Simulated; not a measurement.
# Be2S2Rb2, a composed functional: a self-consistent calculation at fixed positions

Program: an electronic-structure code (development build), plane waves with its own PAW datasets. The cell is a known structure type with other elements put in, at an estimated volume. It was generated, and needn't be a real material.

## Input

Lengths are in Å, energies in eV and positions fractional. Keys for the starting density, mixing and convergence are left out.

```yaml
crystal:
  lattice:
    - [4.312011, 0.0, 0.0]
    - [0.0, 4.312011, 0.0]
    - [0.0, 0.0, 7.071348]
  atoms:
    - { symbol: Be, position: [0.0, 0.0, 0.0] }
    - { symbol: Be, position: [0.5, 0.5, 0.0] }
    - { symbol: S, position: [0.0, 0.5, 0.1798] }
    - { symbol: S, position: [0.5, 0.0, 0.8202] }
    - { symbol: Rb, position: [0.0, 0.5, 0.6576] }
    - { symbol: Rb, position: [0.5, 0.0, 0.3424] }
kpoints:
  mp_grid: { grid: [4, 4, 3], shift: [0.5, 0.5, 0.5] }
magnetization:
  spin_polarized: false
scf:
  occupations: { method: cold, width: 0.0877 }
  lower_state_search: "off"
hamiltonian:
  pseudopotentials: { kind: paw }
  xc: { exchange: { b88: 0.37, slater: 0.63 }, correlation: lyp }
basis:
  ecutwfc: 420
```

## Result

- Free energy: -8291.5263 eV per cell, -1381.9210 eV per atom (its zero depends on the PAW datasets)
- Energy extrapolated to zero smearing: -8291.5254 eV per cell
- Valence electrons: 34
- k-points at the start of the run: 6
- Spin: not polarised

Electrons near each atom are the smooth valence density's integral over a sphere (radii in Å: Be 1.31, S 1.32, Rb 1.40). The spheres may overlap, only waves up to 11 Å⁻¹ are summed, and the values aren't ionic charges.

| Atom | Electrons |
|---|---|
| Be 1 | 1.48 |
| Be 2 | 1.48 |
| S 3 | 5.23 |
| S 4 | 5.23 |
| Rb 5 | 7.51 |
| Rb 6 | 7.51 |

Long-wave Fourier components of the smooth valence density, as its integral over the cell times exp(-iG·r), in electrons:

| h k l | d, Å | Re | Im |
|---|---|---|---|
| 0 0 1 | 7.071 | -0.67 | 0.00 |
| 0 1 1 | 3.682 | 0.00 | -2.31 |
| 0 1 -1 | 3.682 | 0.00 | 2.31 |
| 1 0 1 | 3.682 | 0.00 | 2.31 |
| 1 0 -1 | 3.682 | 0.00 | -2.31 |
| 0 0 2 | 3.536 | -6.98 | 0.00 |
| 1 1 0 | 3.049 | -12.8 | 0.00 |
| 1 -1 0 | 3.049 | -12.8 | 0.00 |
| 1 1 1 | 2.800 | 3.01 | 0.00 |
| 1 1 -1 | 2.800 | 3.01 | 0.00 |
| 1 -1 1 | 2.800 | 3.01 | 0.00 |
| 1 -1 -1 | 2.800 | 3.01 | 0.00 |
| 0 1 2 | 2.734 | 0.00 | 10.0 |
| 0 1 -2 | 2.734 | 0.00 | -10.0 |

This state isn't known to be the ground state.
